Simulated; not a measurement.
# SbP2O8Rb, a composed functional: a self-consistent calculation at fixed positions

Program: an electronic-structure code (development build), plane waves with its own PAW datasets. The cell is a known structure type with other elements put in, at an estimated volume. It was generated, and needn't be a real material.

## Input

Lengths are in Å, energies in eV and positions fractional. Keys for the starting density, mixing and convergence are left out.

```yaml
crystal:
  lattice:
    - [4.774692, 0.0, 0.0]
    - [-2.387346, 4.135008, 0.0]
    - [0.0, 0.0, 9.130561]
  atoms:
    - { symbol: Sb, position: [0.0, 0.0, 0.5] }
    - { symbol: P, position: [0.33333, 0.66667, 0.6881] }
    - { symbol: P, position: [0.66667, 0.33333, 0.3119] }
    - { symbol: O, position: [0.33333, 0.66667, 0.848] }
    - { symbol: O, position: [0.66667, 0.33333, 0.152] }
    - { symbol: O, position: [0.351, 0.056, 0.3754] }
    - { symbol: O, position: [0.944, 0.295, 0.3754] }
    - { symbol: O, position: [0.705, 0.649, 0.3754] }
    - { symbol: O, position: [0.649, 0.944, 0.6246] }
    - { symbol: O, position: [0.056, 0.705, 0.6246] }
    - { symbol: O, position: [0.295, 0.351, 0.6246] }
    - { symbol: Rb, position: [0.0, 0.0, 0.0] }
kpoints:
  mp_grid: { grid: [4, 4, 2], shift: [0.0, 0.0, 0.5] }
magnetization:
  spin_polarized: false
scf:
  occupations: { method: gaussian, width: 0.0168 }
  lower_state_search: "off"
hamiltonian:
  pseudopotentials: { kind: paw }
  xc: { exchange: r2scan, correlation: pbe }
basis:
  ecutwfc: 500
```

## Result

- Free energy: -15849.7114 eV per cell, -1320.8093 eV per atom (its zero depends on the PAW datasets)
- Energy extrapolated to zero smearing: -15849.7114 eV per cell
- Valence electrons: 82
- k-points at the start of the run: 6
- Spin: not polarised

Electrons near each atom are the smooth valence density's integral over a sphere (radii in Å: Sb 1.40, P 1.39, O 0.95, Rb 1.40). The spheres may overlap, only waves up to 11 Å⁻¹ are summed, and the values aren't ionic charges.

| Atom | Electrons |
|---|---|
| Sb 1 | 14.17 |
| P 2 | 10.18 |
| P 3 | 10.18 |
| O 4 | 5.98 |
| O 5 | 5.98 |
| O 6 | 6.04 |
| O 7 | 6.04 |
| O 8 | 6.04 |
| O 9 | 6.04 |
| O 10 | 6.04 |
| O 11 | 6.04 |
| Rb 12 | 7.45 |

Long-wave Fourier components of the smooth valence density, as the integral over the cell of the density times exp(-iG·r), in electrons:

| h k l | d, Å | Re | Im |
|---|---|---|---|
| 0 0 1 | 9.131 | -27.0 | 0.00 |
| 0 0 2 | 4.565 | 9.78 | 0.00 |
| 0 1 0 | 4.135 | 9.15 | 0.00 |
| 1 0 0 | 4.135 | 9.15 | 0.00 |
| 1 -1 0 | 4.135 | 9.15 | 0.00 |
| 0 1 1 | 3.767 | -21.7 | 0.00 |
| 0 1 -1 | 3.767 | 7.05 | 0.00 |
| 1 0 1 | 3.767 | 7.05 | 0.00 |
| 1 0 -1 | 3.767 | -21.7 | 0.00 |
| 1 -1 1 | 3.767 | -21.7 | 0.00 |
| 1 -1 -1 | 3.767 | 7.05 | 0.00 |
| 0 1 2 | 3.065 | 14.5 | 0.00 |
| 0 1 -2 | 3.065 | 16.9 | 0.00 |
| 1 0 2 | 3.065 | 16.9 | 0.00 |

This state isn't known to be the ground state.
